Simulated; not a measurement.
# Cu4O8Cs4, PBE +U: a self-consistent calculation at fixed positions

Program: an electronic-structure code (development build), plane waves with its own PAW datasets. The cell matches entry 1527507 of the Crystallography Open Database, at 1.032 times its volume per atom.

## Input

Lengths are in Å, energies in eV and positions fractional. Keys for the starting density, mixing and convergence are left out.

```yaml
crystal:
  lattice:
    - [2.63739826, 6.15898176, -5.48700098]
    - [2.63739826, -6.15898176, 0.0]
    - [2.63739826, 6.15898176, 5.48700098]
  atoms:
    - { symbol: Cu, position: [0.375, 0.0, 0.625] }
    - { symbol: Cu, position: [0.875, 0.0, 0.125] }
    - { symbol: Cu, position: [0.125, 0.0, 0.875] }
    - { symbol: Cu, position: [0.625, 0.0, 0.375] }
    - { symbol: O, position: [0.0515, 0.897, 0.0515] }
    - { symbol: O, position: [0.5515, 0.897, 0.5515] }
    - { symbol: O, position: [0.1985, 0.103, 0.6985] }
    - { symbol: O, position: [0.6985, 0.103, 0.1985] }
    - { symbol: O, position: [0.4485, 0.103, 0.4485] }
    - { symbol: O, position: [0.9485, 0.103, 0.9485] }
    - { symbol: O, position: [0.3015, 0.897, 0.8015] }
    - { symbol: O, position: [0.8015, 0.897, 0.3015] }
    - { symbol: Cs, position: [0.0345, 0.681, 0.2845] }
    - { symbol: Cs, position: [0.5345, 0.681, 0.7845] }
    - { symbol: Cs, position: [0.4655, 0.319, 0.2155] }
    - { symbol: Cs, position: [0.9655, 0.319, 0.7155] }
kpoints:
  mp_grid: { grid: [3, 4, 3], shift: [0.0, 0.5, 0.0] }
magnetization:
  spin_polarized: true
scf:
  occupations: { method: fermi_dirac, width: 0.0155 }
hamiltonian:
  pseudopotentials: { kind: paw }
  xc: pbe
  hubbard:
    projectors: all-electron-ortho-atomic
    sites: [{ species: Cu, l: d, u_eff: 2.21 }]
basis:
  ecutwfc: 420
```

## Result

- Free energy: -53716.9477 eV per cell, -3357.3092 eV per atom (its zero depends on the PAW datasets)
- Energy extrapolated to zero smearing: -53716.9477 eV per cell
- Valence electrons: 160
- k-points at the start of the run: 12
- Spin: collinear, with every site's spin moment under 0.01 μB

Electrons near each atom are the smooth valence density's integral over a sphere (radii in Å: Cu 1.40, O 0.95, Cs 1.40). The spheres may overlap, only waves up to 11 Å⁻¹ are summed, and the values aren't ionic charges.

| Atom | Electrons |
|---|---|
| Cu 1 | 19.58 |
| Cu 2 | 19.58 |
| Cu 3 | 19.58 |
| Cu 4 | 19.58 |
| O 5 | 5.58 |
| O 6 | 5.58 |
| O 7 | 5.58 |
| O 8 | 5.58 |
| O 9 | 5.58 |
| O 10 | 5.58 |
| O 11 | 5.58 |
| O 12 | 5.58 |
| Cs 13 | 6.70 |
| Cs 14 | 6.70 |
| Cs 15 | 6.70 |
| Cs 16 | 6.70 |

Long-wave Fourier components of the smooth valence density, as its integral over the cell times exp(-iG·r), in electrons:

| h k l | d, Å | Re | Im |
|---|---|---|---|
| 1 -1 1 | 6.159 | 65.2 | 0.00 |
| 0 1 0 | 4.849 | 92.8 | 0.00 |
| 1 0 1 | 4.849 | 92.8 | 0.00 |
| 0 1 -2 | 4.097 | 14.9 | 0.00 |
| 2 -1 0 | 4.097 | -14.9 | 0.00 |
| 2 0 0 | 3.634 | 15.2 | 0.00 |
| 0 0 2 | 3.634 | -15.2 | 0.00 |
| 1 1 -1 | 3.634 | -15.2 | 0.00 |
| 1 -1 -1 | 3.634 | 15.2 | 0.00 |
| 2 -1 2 | 3.240 | 59.0 | 0.00 |
| 1 -2 1 | 3.240 | 59.0 | 0.00 |
| 2 -2 2 | 3.079 | 24.6 | 0.00 |
| 0 2 -2 | 2.790 | 2.72 | 0.00 |
| 3 -1 1 | 2.790 | -2.72 | 0.00 |

This state isn't known to be the ground state.
